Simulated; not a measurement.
# Ce4Au2P4F2, r2SCAN +U: a self-consistent calculation at fixed positions

Program: an electronic-structure code (development build), plane waves with its own PAW datasets. The cell is a known structure type with other elements put in, at an estimated volume. It was generated, and needn't be a real material.

## Input

Lengths are in Å, energies in eV and positions fractional. Keys for the starting density, mixing and convergence are left out.

```yaml
crystal:
  lattice:
    - [0.0, 4.303081, 0.0]
    - [7.677305, -2.15154, 0.0]
    - [-1.047654, 2.15154, -7.653481]
  atoms:
    - { symbol: Ce, position: [0.13162, 0.95219, 0.68895] }
    - { symbol: Ce, position: [0.86838, 0.04781, 0.31105] }
    - { symbol: Ce, position: [0.17243, 0.61335, 0.26849] }
    - { symbol: Ce, position: [0.82757, 0.38665, 0.73151] }
    - { symbol: Au, position: [0.41128, 0.69824, 0.87568] }
    - { symbol: Au, position: [0.58872, 0.30176, 0.12432] }
    - { symbol: P, position: [0.14855, 0.2694, 0.9723] }
    - { symbol: P, position: [0.85145, 0.7306, 0.0277] }
    - { symbol: P, position: [0.54815, 0.6446, 0.5483] }
    - { symbol: P, position: [0.45185, 0.3554, 0.4517] }
    - { symbol: F, position: [0.2784, 0.9264, 0.3696] }
    - { symbol: F, position: [0.7216, 0.0736, 0.6304] }
kpoints:
  mp_grid: { grid: [5, 3, 3], shift: [0.0, 0.0, 0.0] }
magnetization:
  spin_polarized: false
scf:
  occupations: { method: fermi_dirac, width: 0.0174 }
hamiltonian:
  pseudopotentials: { kind: paw }
  xc: r2scan
  hubbard:
    projectors: all-electron-ortho-atomic
    sites: [{ species: P, l: p, u_eff: 7.0 }]
basis:
  ecutwfc: 500
```

## Result

- Free energy: -57337.5382 eV per cell, -4778.1282 eV per atom (its zero depends on the PAW datasets)
- Energy extrapolated to zero smearing: -57337.5246 eV per cell
- Valence electrons: 120
- k-points at the start of the run: 23
- Spin: not polarised

Electrons near each atom are the smooth valence density's integral over a sphere (radii in Å: Ce 1.40, Au 1.40, P 1.39, F 0.96). The spheres may overlap, only waves up to 11 Å⁻¹ are summed, and the values aren't ionic charges.

| Atom | Electrons |
|---|---|
| Ce 1 | 9.24 |
| Ce 2 | 9.24 |
| Ce 3 | 9.22 |
| Ce 4 | 9.22 |
| Au 5 | 18.01 |
| Au 6 | 18.01 |
| P 7 | 4.78 |
| P 8 | 4.78 |
| P 9 | 4.77 |
| P 10 | 4.77 |
| F 11 | 6.79 |
| F 12 | 6.79 |

Eigenvalues of the Hubbard occupation matrices (for one spin):

- P 7 3p: 0.66 0.69 0.78
- P 8 3p: 0.66 0.69 0.78
- P 9 3p: 0.52 0.71 0.77
- P 10 3p: 0.52 0.71 0.77

Long-wave Fourier components of the smooth valence density, as its integral over the cell times exp(-iG·r), in electrons:

| h k l | d, Å | Re | Im |
|---|---|---|---|
| 0 0 1 | 7.654 | 6.32 | 0.00 |
| 0 1 0 | 7.606 | -1.72 | 0.00 |
| 0 1 -1 | 5.803 | -4.95 | 0.00 |
| 0 1 1 | 5.063 | -27.3 | 0.00 |
| 1 -1 1 | 4.035 | -13.1 | 0.00 |
| 1 0 0 | 4.035 | -13.1 | 0.00 |
| 1 0 1 | 3.960 | -11.3 | 0.00 |
| 1 -1 0 | 3.960 | -11.3 | 0.00 |
| 0 0 2 | 3.827 | -12.0 | 0.00 |
| 0 2 0 | 3.803 | -9.64 | 0.00 |
| 0 1 -2 | 3.621 | 22.6 | 0.00 |
| 0 2 -1 | 3.606 | -29.0 | 0.00 |
| 1 0 -1 | 3.275 | -10.2 | 0.00 |
| 1 -1 2 | 3.275 | -10.2 | 0.00 |

This state isn't known to be the ground state.
